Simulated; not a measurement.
# AlCu2Mn, PBE: a self-consistent calculation at fixed positions

Program: an electronic-structure code (development build), plane waves with its own PAW datasets. The cell matches entry 5910083 of the Crystallography Open Database, at 1.044 times its volume per atom.

## Input

Lengths are in Å, energies in eV and positions fractional. Keys for the starting density, mixing and convergence are left out.

```yaml
crystal:
  lattice:
    - [0.0, 3.018104, 3.018104]
    - [3.018104, 0.0, 3.018104]
    - [3.018104, 3.018104, 0.0]
  atoms:
    - { symbol: Al, position: [0.0, 0.0, 0.0] }
    - { symbol: Cu, position: [0.25, 0.25, 0.25] }
    - { symbol: Cu, position: [0.75, 0.75, 0.75] }
    - { symbol: Mn, position: [0.5, 0.5, 0.5] }
kpoints:
  mp_grid: { grid: [5, 5, 5], shift: [0.0, 0.0, 0.0] }
magnetization:
  spin_polarized: false
scf:
  occupations: { method: fermi_dirac }
  lower_state_search: "off"
hamiltonian:
  pseudopotentials: { kind: paw }
  xc: pbe
basis:
  ecutwfc: 420
```

## Result

- Free energy: -17685.9292 eV per cell, -4421.4823 eV per atom (its zero depends on the PAW datasets)
- Energy extrapolated to zero smearing: -17685.8088 eV per cell
- Valence electrons: 56
- k-points at the start of the run: 10
- Spin: not polarised

Electrons near each atom are the smooth valence density's integral over a sphere (radii in Å: Al 1.40, Cu 1.40, Mn 1.40). The spheres may overlap, only waves up to 11 Å⁻¹ are summed, and the values aren't ionic charges.

| Atom | Electrons |
|---|---|
| Al 1 | 2.25 |
| Cu 2 | 18.68 |
| Cu 3 | 18.68 |
| Mn 4 | 14.49 |

Long-wave Fourier components of the smooth valence density, as its integral over the cell times exp(-iG·r), in electrons:

| h k l | d, Å | Re | Im |
|---|---|---|---|
| 0 0 1 | 3.485 | -10.5 | 0.00 |
| 0 1 0 | 3.485 | -10.5 | 0.00 |
| 1 0 0 | 3.485 | -10.5 | 0.00 |
| 1 1 1 | 3.485 | -10.5 | 0.00 |
| 0 1 1 | 3.018 | -18.2 | 0.00 |
| 1 0 1 | 3.018 | -18.2 | 0.00 |
| 1 1 0 | 3.018 | -18.2 | 0.00 |
| 0 1 -1 | 2.134 | 31.6 | 0.00 |
| 1 0 -1 | 2.134 | 31.6 | 0.00 |
| 1 1 2 | 2.134 | 31.6 | 0.00 |
| 1 2 1 | 2.134 | 31.6 | 0.00 |
| 1 -1 0 | 2.134 | 31.6 | 0.00 |
| 2 1 1 | 2.134 | 31.6 | 0.00 |
| 0 1 2 | 1.820 | -6.93 | 0.00 |

This state isn't known to be the ground state.
